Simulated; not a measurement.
# F6Ge2Cu2, PBEsol with spin-orbit coupling: a self-consistent calculation at fixed positions

Program: an electronic-structure code (development build), plane waves with its own PAW datasets. The cell is a known structure type with other elements put in, at an estimated volume. It was generated, and needn't be a real material.

## Input

Lengths are in Å, energies in eV and positions fractional. Keys for the starting density, mixing and convergence are left out.

```yaml
crystal:
  lattice:
    - [5.075305, 0.0, 0.0]
    - [0.0, 8.98752, 0.0]
    - [0.0, 0.0, 3.098051]
  atoms:
    - { symbol: F, position: [0.807, 0.153, 0.5] }
    - { symbol: F, position: [0.193, 0.653, 0.5] }
    - { symbol: F, position: [0.302, 0.0, 0.0] }
    - { symbol: F, position: [0.698, 0.5, 0.0] }
    - { symbol: Ge, position: [0.08, 0.0, 0.5] }
    - { symbol: Ge, position: [0.92, 0.5, 0.5] }
    - { symbol: Cu, position: [0.5, 0.25, 0.0] }
    - { symbol: Cu, position: [0.5, 0.75, 0.0] }
    - { symbol: F, position: [0.807, 0.847, 0.5] }
    - { symbol: F, position: [0.193, 0.347, 0.5] }
kpoints:
  mp_grid: { grid: [4, 2, 6], shift: [0.5, 0.5, 0.0] }
magnetization:
  noncollinear: true
  spin_orbit: true
scf:
  occupations: { method: methfessel_paxton, width: 0.2213 }
hamiltonian:
  pseudopotentials: { kind: paw_fr }
  xc: pbesol
basis:
  ecutwfc: 420
```

## Result

- Free energy: -26482.1676 eV per cell, -2648.2168 eV per atom (its zero depends on the PAW datasets)
- Energy extrapolated to zero smearing: -26482.1683 eV per cell
- Valence electrons: 108
- k-points at the start of the run: 8
- Spin: spinor wavefunctions, with every site's spin moment under 0.01 μB

Electrons near each atom are the smooth valence density's integral over a sphere (radii in Å: F 0.96, Ge 1.40, Cu 1.40). The spheres may overlap, only waves up to 11 Å⁻¹ are summed, and the values aren't ionic charges.

| Atom | Electrons |
|---|---|
| F 1 | 6.66 |
| F 2 | 6.66 |
| F 3 | 6.74 |
| F 4 | 6.74 |
| Ge 5 | 13.34 |
| Ge 6 | 13.34 |
| Cu 7 | 17.94 |
| Cu 8 | 17.94 |
| F 9 | 6.66 |
| F 10 | 6.66 |

Long-wave Fourier components of the smooth valence density, as its integral over the cell times exp(-iG·r), in electrons:

| h k l | d, Å | Re | Im |
|---|---|---|---|
| 1 0 0 | 5.075 | -8.47 | 0.00 |
| 0 2 0 | 4.494 | -6.76 | 0.00 |
| 1 1 0 | 4.419 | 0.00 | -9.15 |
| 1 -1 0 | 4.419 | 0.00 | -9.15 |
| 1 2 0 | 3.365 | 41.7 | 0.00 |
| 1 -2 0 | 3.365 | 41.7 | 0.00 |
| 0 0 1 | 3.098 | -1.19 | 0.00 |
| 1 0 1 | 2.644 | -53.4 | 0.00 |
| 1 0 -1 | 2.644 | -53.4 | 0.00 |
| 1 3 0 | 2.580 | 0.00 | -35.8 |
| 1 -3 0 | 2.580 | 0.00 | -35.8 |
| 0 2 1 | 2.551 | -27.8 | 0.00 |
| 0 2 -1 | 2.551 | -27.8 | 0.00 |
| 2 0 0 | 2.538 | 13.6 | 0.00 |

This state isn't known to be the ground state.
